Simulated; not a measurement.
# Pt4Eu2, PBE +U: a self-consistent calculation at fixed positions

Program: an electronic-structure code (development build), plane waves with its own PAW datasets. The cell is strained, with displaced atoms. It was generated, and needn't be a real material.

## Input

Lengths are in Å, energies in eV and positions fractional. Keys for the starting density, mixing and convergence are left out.

```yaml
crystal:
  lattice:
    - [-0.106895, 3.707746, 3.823874]
    - [3.664689, -0.004325, 3.721305]
    - [3.742757, 3.683244, -0.082393]
  atoms:
    - { symbol: Pt, position: [0.622566, 0.637102, 0.622276] }
    - { symbol: Pt, position: [0.124526, 0.633598, 0.616746] }
    - { symbol: Pt, position: [0.641605, 0.619955, 0.124335] }
    - { symbol: Pt, position: [0.626609, 0.13938, 0.622619] }
    - { symbol: Eu, position: [0.010056, 0.998793, 0.994311] }
    - { symbol: Eu, position: [0.249797, 0.222996, 0.253961] }
kpoints:
  mp_grid: { grid: [4, 4, 4], shift: [0.0, 0.5, 0.0] }
magnetization:
  spin_polarized: true
scf:
  occupations: { method: fermi_dirac, width: 0.0203 }
hamiltonian:
  pseudopotentials: { kind: paw }
  xc: pbe
  hubbard:
    projectors: all-electron-ortho-atomic
    sites: [{ species: Eu, l: f, u_eff: 5.87 }]
basis:
  ecutwfc: 420
```

## Result

- Free energy: -67628.7097 eV per cell, -11271.4516 eV per atom (its zero depends on the PAW datasets)
- Energy extrapolated to zero smearing: -67628.7057 eV per cell
- Valence electrons: 106
- k-points at the start of the run: 32
- Spin: collinear
- Total spin moment of the cell: about 14.4 μB

Electrons near each atom are the smooth valence density's integral over a sphere (radii in Å: Pt 1.40, Eu 1.40). The spheres may overlap, only waves up to 11 Å⁻¹ are summed, and the values aren't ionic charges. The spin moments are the program's own, from other spheres that don't overlap.

| Atom | Electrons | Spin moment, μB |
|---|---|---|
| Pt 1 | 17.31 | -0.01 |
| Pt 2 | 17.25 | -0.01 |
| Pt 3 | 17.26 | -0.01 |
| Pt 4 | 17.30 | -0.01 |
| Eu 5 | 15.08 | 6.91 |
| Eu 6 | 15.10 | 6.88 |

Long-wave Fourier components of the smooth valence density, as its integral over the cell times exp(-iG·r), in electrons:

| h k l | d, Å | Re | Im |
|---|---|---|---|
| 1 0 0 | 4.424 | -6.14 | 7.36 |
| 0 0 1 | 4.386 | -8.29 | 6.83 |
| 0 1 0 | 4.269 | -4.91 | 7.48 |
| 1 1 1 | 4.262 | -9.96 | -6.36 |
| 1 1 0 | 3.810 | 0.39 | -2.69 |
| 0 1 1 | 3.754 | -0.17 | -1.21 |
| 1 0 1 | 3.697 | 1.06 | -0.10 |
| 1 0 -1 | 2.742 | 17.9 | 0.65 |
| 2 1 1 | 2.660 | 17.0 | -1.77 |
| 0 1 -1 | 2.647 | 17.0 | 0.28 |
| 1 -1 0 | 2.644 | 17.0 | -3.80 |
| 1 1 2 | 2.624 | 17.0 | 1.87 |
| 1 2 1 | 2.611 | 16.7 | 4.49 |
| 2 1 0 | 2.325 | 18.5 | 17.0 |

This state isn't known to be the ground state.
